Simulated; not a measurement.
# As2O6Ba6B2, PBE: a self-consistent calculation at fixed positions

Program: an electronic-structure code (development build), plane waves with its own PAW datasets. The cell is a slab in vacuum. It was generated, and needn't be a real material.

## Input

Lengths are in Å, energies in eV and positions fractional. Keys for the starting density, mixing and convergence are left out.

```yaml
crystal:
  lattice:
    - [5.426337, 0.0, 0.0]
    - [0.45984, -13.461047, 0.0]
    - [0.0, 0.0, 21.33132778]
  atoms:
    - { symbol: As, position: [0.894561, 0.998068, 0.42758653] }
    - { symbol: As, position: [0.920221, 0.501498, 0.43045682] }
    - { symbol: O, position: [0.384322, 0.254578, 0.43641121] }
    - { symbol: O, position: [0.131805, 0.757555, 0.54945177] }
    - { symbol: O, position: [0.632262, 0.248261, 0.53610981] }
    - { symbol: O, position: [0.417, 0.754869, 0.42012572] }
    - { symbol: O, position: [0.181919, 0.240505, 0.53583259] }
    - { symbol: O, position: [0.687169, 0.742292, 0.54487238] }
    - { symbol: Ba, position: [0.899414, 0.098629, 0.57987428] }
    - { symbol: Ba, position: [0.399038, 0.592587, 0.50757882] }
    - { symbol: Ba, position: [0.907851, 0.396852, 0.5755283] }
    - { symbol: Ba, position: [0.402419, 0.898495, 0.50220568] }
    - { symbol: B, position: [0.911929, 0.741791, 0.57539426] }
    - { symbol: B, position: [0.41504, 0.246693, 0.50287193] }
    - { symbol: Ba, position: [0.887565, 0.246837, 0.4285895] }
    - { symbol: Ba, position: [0.911864, 0.743051, 0.4268039] }
kpoints:
  mp_grid: { grid: [4, 2, 1], shift: [0.0, 0.5, 0.0] }
magnetization:
  spin_polarized: false
scf:
  occupations: { method: fermi_dirac }
hamiltonian:
  pseudopotentials: { kind: paw }
  xc: pbe
basis:
  ecutwfc: 420
efield:
  axis: 3
  dipole_correction: true
```

## Result

- Free energy: -49137.0965 eV per cell, -3071.0685 eV per atom (its zero depends on the PAW datasets)
- Energy extrapolated to zero smearing: -49136.8984 eV per cell
- Valence electrons: 132
- k-points at the start of the run: 4
- Spin: not polarised

Electrons near each atom are the smooth valence density's integral over a sphere (radii in Å: As 1.40, O 0.95, Ba 1.40, B 1.15). The spheres may overlap, only waves up to 11 Å⁻¹ are summed, and the values aren't ionic charges.

| Atom | Electrons |
|---|---|
| As 1 | 13.82 |
| As 2 | 13.86 |
| O 3 | 5.74 |
| O 4 | 5.82 |
| O 5 | 5.84 |
| O 6 | 5.50 |
| O 7 | 5.76 |
| O 8 | 5.77 |
| Ba 9 | 7.35 |
| Ba 10 | 7.36 |
| Ba 11 | 7.35 |
| Ba 12 | 7.38 |
| B 13 | 4.34 |
| B 14 | 4.85 |
| Ba 15 | 7.37 |
| Ba 16 | 7.38 |

Long-wave Fourier components of the smooth valence density, as its integral over the cell times exp(-iG·r), in electrons:

| h k l | d, Å | Re | Im |
|---|---|---|---|
| 0 0 1 | 21.331 | -120 | -9.53 |
| 0 1 0 | 13.461 | -0.06 | 0.11 |
| 0 1 1 | 11.384 | 3.63 | -0.59 |
| 0 1 -1 | 11.384 | -3.18 | -0.24 |
| 0 0 2 | 10.666 | 89.7 | 16.4 |
| 0 1 2 | 8.360 | -5.88 | 1.40 |
| 0 1 -2 | 8.360 | 4.60 | 0.81 |
| 0 0 3 | 7.110 | -49.2 | -18.4 |
| 0 2 0 | 6.731 | -17.5 | -0.98 |
| 0 2 1 | 6.419 | 17.4 | -4.60 |
| 0 2 -1 | 6.419 | 16.2 | 6.22 |
| 0 1 3 | 6.287 | 5.89 | -2.05 |
| 0 1 -3 | 6.287 | -3.75 | -1.42 |
| 0 2 2 | 5.692 | -15.9 | 10.3 |

This state isn't known to be the ground state.
